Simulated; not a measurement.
# LuB2Co3, r2SCAN: a self-consistent calculation at fixed positions

Program: an electronic-structure code (development build), plane waves with its own PAW datasets. The cell matches entry 1510620 of the Crystallography Open Database, at 1.005 times its volume per atom.

## Input

Lengths are in Å, energies in eV and positions fractional. Keys for the starting density, mixing and convergence are left out.

```yaml
crystal:
  lattice:
    - [4.967731, 0.0, 0.0]
    - [-2.483866, 4.302181, 0.0]
    - [0.0, 0.0, 3.040344]
  atoms:
    - { symbol: Lu, position: [0.0, 0.0, 0.0] }
    - { symbol: B, position: [0.3333, 0.6667, 0.0] }
    - { symbol: B, position: [0.6666, 0.3333, 0.0] }
    - { symbol: Co, position: [0.5, 0.0, 0.5] }
    - { symbol: Co, position: [0.5, 0.5, 0.5] }
    - { symbol: Co, position: [0.0, 0.5, 0.5] }
kpoints:
  mp_grid: { grid: [4, 4, 6], shift: [0.0, 0.0, 0.5] }
magnetization:
  spin_polarized: false
scf:
  occupations: { method: fermi_dirac }
  lower_state_search: "off"
hamiltonian:
  pseudopotentials: { kind: paw }
  xc: r2scan
basis:
  ecutwfc: 500
```

## Result

- Free energy: -30454.0531 eV per cell, -5075.6755 eV per atom (its zero depends on the PAW datasets)
- Energy extrapolated to zero smearing: -30453.9954 eV per cell
- Valence electrons: 82
- k-points at the start of the run: 21
- Spin: not polarised

Electrons near each atom are the smooth valence density's integral over a sphere (radii in Å: Lu 1.40, B 1.15, Co 1.39). The spheres may overlap, only waves up to 11 Å⁻¹ are summed, and the values aren't ionic charges.

| Atom | Electrons |
|---|---|
| Lu 1 | 22.94 |
| B 2 | 3.01 |
| B 3 | 3.01 |
| Co 4 | 17.41 |
| Co 5 | 17.41 |
| Co 6 | 17.41 |

Long-wave Fourier components of the smooth valence density, as its integral over the cell times exp(-iG·r), in electrons:

| h k l | d, Å | Re | Im |
|---|---|---|---|
| 1 0 0 | 4.302 | 3.76 | 0.00 |
| 1 -1 0 | 4.302 | 3.76 | 0.00 |
| 0 1 0 | 4.302 | 3.76 | 0.00 |
| 0 0 1 | 3.040 | -18.1 | 0.00 |
| 2 -1 0 | 2.484 | 5.65 | 0.00 |
| 1 1 0 | 2.484 | 5.65 | 0.00 |
| 1 -2 0 | 2.484 | 5.65 | 0.00 |
| 1 0 1 | 2.483 | 25.5 | 0.00 |
| 1 0 -1 | 2.483 | 25.5 | 0.00 |
| 1 -1 1 | 2.483 | 25.5 | 0.00 |
| 1 -1 -1 | 2.483 | 25.5 | 0.00 |
| 0 1 1 | 2.483 | 25.5 | 0.00 |
| 0 1 -1 | 2.483 | 25.5 | 0.00 |
| 2 0 0 | 2.151 | 43.2 | 0.00 |

This state isn't known to be the ground state.
